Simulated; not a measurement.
# F12K2S2, r2SCAN: a self-consistent calculation at fixed positions

Program: an electronic-structure code (development build), plane waves with its own PAW datasets. The cell is a known structure type with other elements put in, at an estimated volume. It was generated, and needn't be a real material.

## Input

Lengths are in Å, energies in eV and positions fractional. Keys for the starting density, mixing and convergence are left out.

```yaml
crystal:
  lattice:
    - [5.183804, 0.0, 0.0]
    - [0.0, 5.183804, 0.0]
    - [0.0, 0.0, 10.05738]
  atoms:
    - { symbol: F, position: [0.28, 0.13, 0.11] }
    - { symbol: F, position: [0.13, 0.72, 0.89] }
    - { symbol: F, position: [0.72, 0.87, 0.11] }
    - { symbol: F, position: [0.87, 0.28, 0.89] }
    - { symbol: F, position: [0.72, 0.13, 0.61] }
    - { symbol: F, position: [0.87, 0.72, 0.39] }
    - { symbol: F, position: [0.28, 0.87, 0.61] }
    - { symbol: F, position: [0.13, 0.28, 0.39] }
    - { symbol: F, position: [0.29, 0.71, 0.25] }
    - { symbol: F, position: [0.71, 0.71, 0.75] }
    - { symbol: F, position: [0.71, 0.29, 0.25] }
    - { symbol: F, position: [0.29, 0.29, 0.75] }
    - { symbol: K, position: [0.5, 0.5, 0.0] }
    - { symbol: K, position: [0.5, 0.5, 0.5] }
    - { symbol: S, position: [0.0, 0.0, 0.25] }
    - { symbol: S, position: [0.0, 0.0, 0.75] }
kpoints:
  mp_grid: { grid: [4, 4, 2], shift: [0.0, 0.0, 0.0] }
magnetization:
  spin_polarized: false
scf:
  occupations: { method: fermi_dirac }
  lower_state_search: "off"
hamiltonian:
  pseudopotentials: { kind: paw }
  xc: r2scan
basis:
  ecutwfc: 500
```

## Result

- Free energy: -14596.7639 eV per cell, -912.2977 eV per atom (its zero depends on the PAW datasets)
- Energy extrapolated to zero smearing: -14596.4999 eV per cell
- Valence electrons: 114
- k-points at the start of the run: 12
- Spin: not polarised

Electrons near each atom are the smooth valence density's integral over a sphere (radii in Å: F 0.96, K 1.40, S 1.32). The spheres may overlap, only waves up to 11 Å⁻¹ are summed, and the values aren't ionic charges.

| Atom | Electrons |
|---|---|
| F 1 | 6.52 |
| F 2 | 6.52 |
| F 3 | 6.52 |
| F 4 | 6.52 |
| F 5 | 6.52 |
| F 6 | 6.52 |
| F 7 | 6.52 |
| F 8 | 6.52 |
| F 9 | 6.51 |
| F 10 | 6.51 |
| F 11 | 6.51 |
| F 12 | 6.51 |
| K 13 | 7.86 |
| K 14 | 7.86 |
| S 15 | 4.48 |
| S 16 | 4.48 |

Long-wave Fourier components of the smooth valence density, as its integral over the cell times exp(-iG·r), in electrons:

| h k l | d, Å | Re | Im |
|---|---|---|---|
| 0 1 0 | 5.184 | 0.29 | 0.00 |
| 1 0 0 | 5.184 | 0.29 | 0.00 |
| 0 0 2 | 5.029 | -9.96 | 0.00 |
| 1 1 0 | 3.666 | 12.9 | 0.00 |
| 1 -1 0 | 3.666 | 12.9 | 0.00 |
| 0 1 2 | 3.609 | -9.17 | -20.2 |
| 0 1 -2 | 3.609 | -9.17 | 20.2 |
| 1 0 2 | 3.609 | -9.17 | 20.2 |
| 1 0 -2 | 3.609 | -9.17 | -20.2 |
| 1 1 1 | 3.444 | 0.00 | -0.53 |
| 1 1 -1 | 3.444 | 0.00 | 0.53 |
| 1 -1 1 | 3.444 | 0.00 | 0.53 |
| 1 -1 -1 | 3.444 | 0.00 | -0.53 |
| 1 1 2 | 2.962 | 3.69 | 0.00 |

This state isn't known to be the ground state.
